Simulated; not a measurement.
# Co2CaS2, HSE06: a self-consistent calculation at fixed positions

Program: an electronic-structure code (development build), plane waves with its own PAW datasets. The cell is a known structure type with other elements put in, at an estimated volume. It was generated, and needn't be a real material.

## Input

Lengths are in Å, energies in eV and positions fractional. Keys for the starting density, mixing and convergence are left out.

```yaml
crystal:
  lattice:
    - [1.94512785, 3.36905965, 0.0]
    - [-1.94512785, 3.36905965, 0.0]
    - [0.0, 0.0, 6.44064325]
  atoms:
    - { symbol: Co, position: [0.3333, 0.3334, 0.37649], spin: 3.0 }
    - { symbol: Co, position: [0.6667, 0.6666, 0.62351], spin: -3.0 }
    - { symbol: Ca, position: [0.0, 0.0, 0.0] }
    - { symbol: S, position: [0.3333, 0.3334, 0.7463] }
    - { symbol: S, position: [0.6667, 0.6666, 0.2537] }
kpoints:
  mp_grid: { grid: [5, 5, 3], shift: [0, 0, 0] }
magnetization:
  spin_polarized: true
scf:
  occupations: { method: fermi_dirac }
hamiltonian:
  pseudopotentials: { kind: paw }
  xc: hse06
basis:
  ecutwfc: 420
```

## Result

- Free energy: -13876.6055 eV per cell, -2775.3211 eV per atom (its zero depends on the PAW datasets)
- Energy extrapolated to zero smearing: -13876.6055 eV per cell
- Valence electrons: 56
- k-points at the start of the run: 24
- Spin: collinear
- Total spin moment of the cell: about 0.0 μB

Electrons near each atom are the smooth valence density's integral over a sphere (radii in Å: Co 1.39, Ca 1.40, S 1.32). The spheres may overlap, only waves up to 11 Å⁻¹ are summed, and the values aren't ionic charges. The spin moments are the program's own, from other spheres that don't overlap.

| Atom | Electrons | Spin moment, μB |
|---|---|---|
| Co 1 | 16.58 | 1.83 |
| Co 2 | 16.58 | -1.83 |
| Ca 3 | 8.50 | 0.00 |
| S 4 | 5.59 | -0.01 |
| S 5 | 5.59 | 0.01 |

Long-wave Fourier components of the smooth valence density, as its integral over the cell times exp(-iG·r), in electrons:

| h k l | d, Å | Re | Im |
|---|---|---|---|
| 0 0 1 | 6.441 | -14.2 | 0.00 |
| 0 1 0 | 3.369 | -10.4 | 0.00 |
| 1 1 0 | 3.369 | -10.4 | 0.00 |
| 1 0 0 | 3.369 | -10.4 | 0.00 |
| 0 0 2 | 3.220 | 0.37 | 0.00 |
| 0 1 1 | 2.985 | 3.85 | 0.00 |
| 0 1 -1 | 2.985 | 25.3 | 0.00 |
| 1 0 1 | 2.985 | 3.84 | 0.00 |
| 1 0 -1 | 2.985 | 25.3 | 0.00 |
| 1 1 1 | 2.985 | 25.3 | 0.00 |
| 1 1 -1 | 2.985 | 3.84 | 0.00 |
| 0 1 2 | 2.328 | 24.3 | 0.00 |
| 0 1 -2 | 2.328 | -13.1 | 0.00 |
| 1 0 2 | 2.328 | 24.3 | 0.00 |

This state isn't known to be the ground state. A hybrid can settle in a wrong state on a partly filled d or f shell, so these values are doubtful.
